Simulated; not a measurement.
# SnCs2Br6, PBEsol: a self-consistent calculation at fixed positions

Program: an electronic-structure code (development build), plane waves with its own PAW datasets. The cell is a known structure type with other elements put in, at an estimated volume. It was generated, and needn't be a real material.

## Input

Lengths are in Å, energies in eV and positions fractional. Keys for the starting density, mixing and convergence are left out.

```yaml
crystal:
  lattice:
    - [0.0, 5.415514, 5.415514]
    - [5.415514, 0.0, 5.415514]
    - [5.415514, 5.415514, 0.0]
  atoms:
    - { symbol: Sn, position: [0.0, 0.0, 0.0] }
    - { symbol: Cs, position: [0.25, 0.25, 0.25] }
    - { symbol: Cs, position: [0.75, 0.75, 0.75] }
    - { symbol: Br, position: [0.765, 0.235, 0.235] }
    - { symbol: Br, position: [0.235, 0.765, 0.235] }
    - { symbol: Br, position: [0.235, 0.765, 0.765] }
    - { symbol: Br, position: [0.765, 0.235, 0.765] }
    - { symbol: Br, position: [0.235, 0.235, 0.765] }
    - { symbol: Br, position: [0.765, 0.765, 0.235] }
kpoints:
  mp_grid: { grid: [3, 3, 3], shift: [0.0, 0.0, 0.0] }
magnetization:
  spin_polarized: false
scf:
  occupations: { method: cold, width: 0.0237 }
  lower_state_search: "off"
hamiltonian:
  pseudopotentials: { kind: paw }
  xc: pbesol
basis:
  ecutwfc: 420
```

## Result

- Free energy: -33551.3645 eV per cell, -3727.9294 eV per atom (its zero depends on the PAW datasets)
- Energy extrapolated to zero smearing: -33551.3645 eV per cell
- Valence electrons: 74
- k-points at the start of the run: 4
- Spin: not polarised

Electrons near each atom are the smooth valence density's integral over a sphere (radii in Å: Sn 1.40, Cs 1.40, Br 1.40). The spheres may overlap, only waves up to 11 Å⁻¹ are summed, and the values aren't ionic charges.

| Atom | Electrons |
|---|---|
| Sn 1 | 12.36 |
| Cs 2 | 6.67 |
| Cs 3 | 6.67 |
| Br 4 | 6.10 |
| Br 5 | 6.10 |
| Br 6 | 6.10 |
| Br 7 | 6.10 |
| Br 8 | 6.10 |
| Br 9 | 6.10 |

Long-wave Fourier components of the smooth valence density, as its integral over the cell times exp(-iG·r), in electrons:

| h k l | d, Å | Re | Im |
|---|---|---|---|
| 0 0 1 | 6.253 | 15.2 | 0.00 |
| 0 1 0 | 6.253 | 15.2 | 0.00 |
| 1 0 0 | 6.253 | 15.2 | 0.00 |
| 1 1 1 | 6.253 | 15.2 | 0.00 |
| 0 1 1 | 5.415 | 9.95 | 0.00 |
| 1 0 1 | 5.415 | 9.95 | 0.00 |
| 1 1 0 | 5.415 | 9.95 | 0.00 |
| 0 1 -1 | 3.829 | 10.4 | 0.00 |
| 1 0 -1 | 3.829 | 10.4 | 0.00 |
| 1 1 2 | 3.829 | 10.4 | 0.00 |
| 1 2 1 | 3.829 | 10.4 | 0.00 |
| 1 -1 0 | 3.829 | 10.4 | 0.00 |
| 2 1 1 | 3.829 | 10.4 | 0.00 |
| 0 1 2 | 3.266 | 7.98 | 0.00 |

This state isn't known to be the ground state.
